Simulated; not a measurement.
# Rh3La, a composed functional: a self-consistent calculation at fixed positions

Program: an electronic-structure code (development build), plane waves with its own PAW datasets. The cell is a known structure type with other elements put in, at an estimated volume. It was generated, and needn't be a real material.

## Input

Lengths are in Å, energies in eV and positions fractional. Keys for the starting density, mixing and convergence are left out.

```yaml
crystal:
  lattice:
    - [4.0438, 0.0, 0.0]
    - [0.0, 4.0438, 0.0]
    - [0.0, 0.0, 4.0438]
  atoms:
    - { symbol: Rh, position: [0.0, 0.5, 0.5] }
    - { symbol: Rh, position: [0.5, 0.0, 0.5] }
    - { symbol: Rh, position: [0.5, 0.5, 0.0] }
    - { symbol: La, position: [0.0, 0.0, 0.0] }
kpoints:
  mp_grid: { grid: [5, 5, 5], shift: [0.5, 0.5, 0.5] }
magnetization:
  spin_polarized: false
scf:
  occupations: { method: cold, width: 0.0156 }
  lower_state_search: "off"
hamiltonian:
  pseudopotentials: { kind: paw }
  xc: { exchange: b88, correlation: pbe }
basis:
  ecutwfc: 420
```

## Result

- Free energy: -25535.7007 eV per cell, -6383.9252 eV per atom (its zero depends on the PAW datasets)
- Energy extrapolated to zero smearing: -25535.7004 eV per cell
- Valence electrons: 62
- k-points at the start of the run: 10
- Spin: not polarised

Electrons near each atom are the smooth valence density's integral over a sphere (radii in Å: Rh 1.40, La 1.40). The spheres may overlap, only waves up to 11 Å⁻¹ are summed, and the values aren't ionic charges.

| Atom | Electrons |
|---|---|
| Rh 1 | 16.34 |
| Rh 2 | 16.34 |
| Rh 3 | 16.34 |
| La 4 | 8.67 |

Long-wave Fourier components of the smooth valence density, as the integral over the cell of the density times exp(-iG·r), in electrons:

| h k l | d, Å | Re | Im |
|---|---|---|---|
| 0 0 1 | 4.044 | -6.89 | 0.00 |
| 0 1 0 | 4.044 | -6.89 | 0.00 |
| 1 0 0 | 4.044 | -6.89 | 0.00 |
| 0 1 1 | 2.859 | -6.56 | 0.00 |
| 0 1 -1 | 2.859 | -6.56 | 0.00 |
| 1 0 1 | 2.859 | -6.56 | 0.00 |
| 1 0 -1 | 2.859 | -6.56 | 0.00 |
| 1 1 0 | 2.859 | -6.56 | 0.00 |
| 1 -1 0 | 2.859 | -6.56 | 0.00 |
| 1 1 1 | 2.335 | 27.2 | 0.00 |
| 1 1 -1 | 2.335 | 27.2 | 0.00 |
| 1 -1 1 | 2.335 | 27.2 | 0.00 |
| 1 -1 -1 | 2.335 | 27.2 | 0.00 |
| 0 0 2 | 2.022 | 21.8 | 0.00 |

This state isn't known to be the ground state.
